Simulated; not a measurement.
# OS2, r2SCAN: a self-consistent calculation at fixed positions

Program: an electronic-structure code (development build), plane waves with its own PAW datasets. The system is an isolated atom, molecule or cluster in a periodic box.

## Input

Lengths are in Å, energies in eV and positions fractional. Keys for the starting density, mixing and convergence are left out.

```yaml
crystal:
  lattice:
    - [14.490717, 0.0, 0.0]
    - [0.0, 14.490717, 0.0]
    - [0.0, 0.0, 14.490717]
  atoms:
    - { symbol: O, position: [0.5, 0.5, 0.5] }
    - { symbol: S, position: [0.5, 0.5, 0.60045471] }
    - { symbol: S, position: [0.5, 0.5, 0.39954529] }
  symmetry: { detect: false, time_reversal: true }
kpoints:
  mp_grid: { grid: [1, 1, 1], shift: [0.0, 0.0, 0.0] }
magnetization:
  spin_polarized: false
scf:
  occupations: { method: fermi_dirac }
  lower_state_search: "off"
hamiltonian:
  pseudopotentials: { kind: paw }
  xc: r2scan
basis:
  ecutwfc: 500
```

## Result

- Free energy: -2374.0008 eV per cell, -791.3336 eV per atom (its zero depends on the PAW datasets)
- Energy extrapolated to zero smearing: -2373.8622 eV per cell
- Valence electrons: 18
- k-points at the start of the run: 1
- Spin: not polarised

Electrons near each atom are the smooth valence density's integral over a sphere (radii in Å: O 0.95, S 1.32). The spheres may overlap, only waves up to 11 Å⁻¹ are summed, and the values aren't ionic charges.

| Atom | Electrons |
|---|---|
| O 1 | 6.26 |
| S 2 | 6.31 |
| S 3 | 6.31 |

Long-wave Fourier components of the smooth valence density, as its integral over the cell times exp(-iG·r), in electrons:

| h k l | d, Å | Re | Im |
|---|---|---|---|
| 0 0 1 | 14.491 | -15.2 | 0.00 |
| 0 1 0 | 14.491 | -17.4 | 0.00 |
| 1 0 0 | 14.491 | -17.4 | 0.00 |
| 0 1 1 | 10.246 | 14.8 | 0.00 |
| 0 1 -1 | 10.246 | 14.8 | 0.00 |
| 1 0 1 | 10.246 | 14.8 | 0.00 |
| 1 0 -1 | 10.246 | 14.8 | 0.00 |
| 1 1 0 | 10.246 | 16.9 | 0.00 |
| 1 -1 0 | 10.246 | 16.9 | 0.00 |
| 1 1 1 | 8.366 | -14.3 | 0.00 |
| 1 1 -1 | 8.366 | -14.3 | 0.00 |
| 1 -1 1 | 8.366 | -14.3 | 0.00 |
| 1 -1 -1 | 8.366 | -14.3 | 0.00 |
| 0 0 2 | 7.245 | 8.68 | 0.00 |

This state isn't known to be the ground state.
